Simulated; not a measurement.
# S3KFe, B3LYP: a self-consistent calculation at fixed positions

Program: an electronic-structure code (development build), plane waves with its own PAW datasets. The cell is a known structure type with other elements put in, at an estimated volume. It was generated, and needn't be a real material.

## Input

Lengths are in Å, energies in eV and positions fractional. Keys for the starting density, mixing and convergence are left out.

```yaml
crystal:
  lattice:
    - [4.66165029, 0.0, 0.0]
    - [0.0, 4.66165029, 0.0]
    - [0.0, 0.0, 4.66165029]
  atoms:
    - { symbol: S, position: [0.5, 0.0, 0.0] }
    - { symbol: S, position: [0.0, 0.5, 0.0] }
    - { symbol: S, position: [0.0, 0.0, 0.5] }
    - { symbol: K, position: [0.5, 0.5, 0.5] }
    - { symbol: Fe, position: [0.0, 0.0, 0.0], spin: 4.0 }
kpoints:
  mp_grid: { grid: [4, 4, 4], shift: [0, 0, 0] }
magnetization:
  spin_polarized: true
scf:
  occupations: { method: fermi_dirac, width: 0.0385 }
hamiltonian:
  pseudopotentials: { kind: paw }
  xc: b3lyp
basis:
  ecutwfc: 420
```

## Result

- Free energy: -8751.6334 eV per cell, -1750.3267 eV per atom (its zero depends on the PAW datasets)
- Energy extrapolated to zero smearing: -8751.6330 eV per cell
- Valence electrons: 43
- k-points at the start of the run: 10
- Spin: collinear
- Total spin moment of the cell: about 4.5 μB

Electrons near each atom are the smooth valence density's integral over a sphere (radii in Å: S 1.32, K 1.40, Fe 1.40). The spheres may overlap, only waves up to 11 Å⁻¹ are summed, and the values aren't ionic charges. The spin moments are the program's own, from other spheres that don't overlap.

| Atom | Electrons | Spin moment, μB |
|---|---|---|
| S 1 | 5.27 | 0.28 |
| S 2 | 5.27 | 0.28 |
| S 3 | 5.28 | 0.25 |
| K 4 | 7.86 | 0.01 |
| Fe 5 | 15.69 | 3.18 |

Long-wave Fourier components of the smooth valence density, as its integral over the cell times exp(-iG·r), in electrons:

| h k l | d, Å | Re | Im |
|---|---|---|---|
| 0 0 1 | 4.662 | 11.0 | 0.00 |
| 0 1 0 | 4.662 | 11.0 | 0.00 |
| 1 0 0 | 4.662 | 11.0 | 0.00 |
| 0 1 1 | 3.296 | 14.2 | 0.00 |
| 0 1 -1 | 3.296 | 14.2 | 0.00 |
| 1 0 1 | 3.296 | 14.2 | 0.00 |
| 1 0 -1 | 3.296 | 14.2 | 0.00 |
| 1 1 0 | 3.296 | 14.2 | 0.00 |
| 1 -1 0 | 3.296 | 14.2 | 0.00 |
| 1 1 1 | 2.691 | -0.32 | 0.00 |
| 1 1 -1 | 2.691 | -0.32 | 0.00 |
| 1 -1 1 | 2.691 | -0.32 | 0.00 |
| 1 -1 -1 | 2.691 | -0.32 | 0.00 |
| 0 0 2 | 2.331 | 17.6 | 0.00 |

This state isn't known to be the ground state. A hybrid can settle in a wrong state on a partly filled d or f shell, so these values are doubtful.
